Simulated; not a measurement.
# Pd4Sb4Te4P, a composed functional: a self-consistent calculation at fixed positions

Program: an electronic-structure code (development build), plane waves with its own PAW datasets. The cell is a crystal's, with a point defect. It was generated, and needn't be a real material.

## Input

Lengths are in Å, energies in eV and positions fractional. Keys for the starting density, mixing and convergence are left out.

```yaml
crystal:
  lattice:
    - [6.790101, 0.022138, 0.009709]
    - [0.022138, 6.836455, 0.02044]
    - [0.009709, 0.02044, 6.725383]
  atoms:
    - { symbol: Pd, position: [0.993706, 0.002531, 0.006484] }
    - { symbol: Pd, position: [0.482103, 0.013958, 0.51095] }
    - { symbol: Pd, position: [0.504248, 0.506525, 0.00563] }
    - { symbol: Pd, position: [3.5e-05, 0.497811, 0.496064] }
    - { symbol: Sb, position: [0.616228, 0.623629, 0.620768] }
    - { symbol: Sb, position: [0.87048, 0.385006, 0.12418] }
    - { symbol: Sb, position: [0.120986, 0.893511, 0.38563] }
    - { symbol: Sb, position: [0.38475, 0.124087, 0.880877] }
    - { symbol: Te, position: [0.366018, 0.393293, 0.351589] }
    - { symbol: Te, position: [0.118869, 0.622708, 0.870805] }
    - { symbol: Te, position: [0.880541, 0.130363, 0.645077] }
    - { symbol: Te, position: [0.646578, 0.868433, 0.124518] }
    - { symbol: P, position: [0.051991, 0.18276, 0.342526] }
kpoints:
  mp_grid: { grid: [3, 3, 3], shift: [0.5, 0.0, 0.0] }
magnetization:
  spin_polarized: false
scf:
  occupations: { method: gaussian, width: 0.057 }
  lower_state_search: "off"
hamiltonian:
  pseudopotentials: { kind: paw }
  xc: { exchange: { rpw86: 0.13, b88: 0.87 }, correlation: pbe }
basis:
  ecutwfc: 420
```

## Result

- Free energy: -82791.3362 eV per cell, -6368.5643 eV per atom (its zero depends on the PAW datasets)
- Energy extrapolated to zero smearing: -82791.3293 eV per cell
- Valence electrons: 201
- k-points at the start of the run: 14
- Spin: not polarised

Electrons near each atom are the smooth valence density's integral over a sphere (radii in Å: Pd 1.40, Sb 1.40, Te 1.40, P 1.39). The spheres may overlap, only waves up to 11 Å⁻¹ are summed, and the values aren't ionic charges.

| Atom | Electrons |
|---|---|
| Pd 1 | 17.37 |
| Pd 2 | 17.22 |
| Pd 3 | 17.31 |
| Pd 4 | 17.39 |
| Sb 5 | 12.96 |
| Sb 6 | 13.19 |
| Sb 7 | 13.48 |
| Sb 8 | 12.97 |
| Te 9 | 14.16 |
| Te 10 | 14.04 |
| Te 11 | 14.20 |
| Te 12 | 14.06 |
| P 13 | 5.60 |

Long-wave Fourier components of the smooth valence density, as its integral over the cell times exp(-iG·r), in electrons:

| h k l | d, Å | Re | Im |
|---|---|---|---|
| 0 1 0 | 6.836 | 0.07 | -4.33 |
| 1 0 0 | 6.790 | 5.52 | -0.77 |
| 0 0 1 | 6.725 | 0.01 | -3.68 |
| 1 1 0 | 4.833 | 0.66 | -3.05 |
| 0 1 1 | 4.809 | -3.23 | 5.71 |
| 1 -1 0 | 4.802 | 5.49 | 3.54 |
| 1 0 1 | 4.785 | -3.47 | 4.20 |
| 0 1 -1 | 4.780 | 0.75 | 0.98 |
| 1 0 -1 | 4.771 | -1.13 | 6.98 |
| 1 1 1 | 3.937 | 21.5 | 5.65 |
| 1 1 -1 | 3.913 | 23.9 | 4.42 |
| 1 -1 -1 | 3.912 | 22.0 | 9.71 |
| 1 -1 1 | 3.904 | 25.7 | -7.31 |
| 0 2 0 | 3.418 | 54.3 | -5.60 |

This state isn't known to be the ground state.
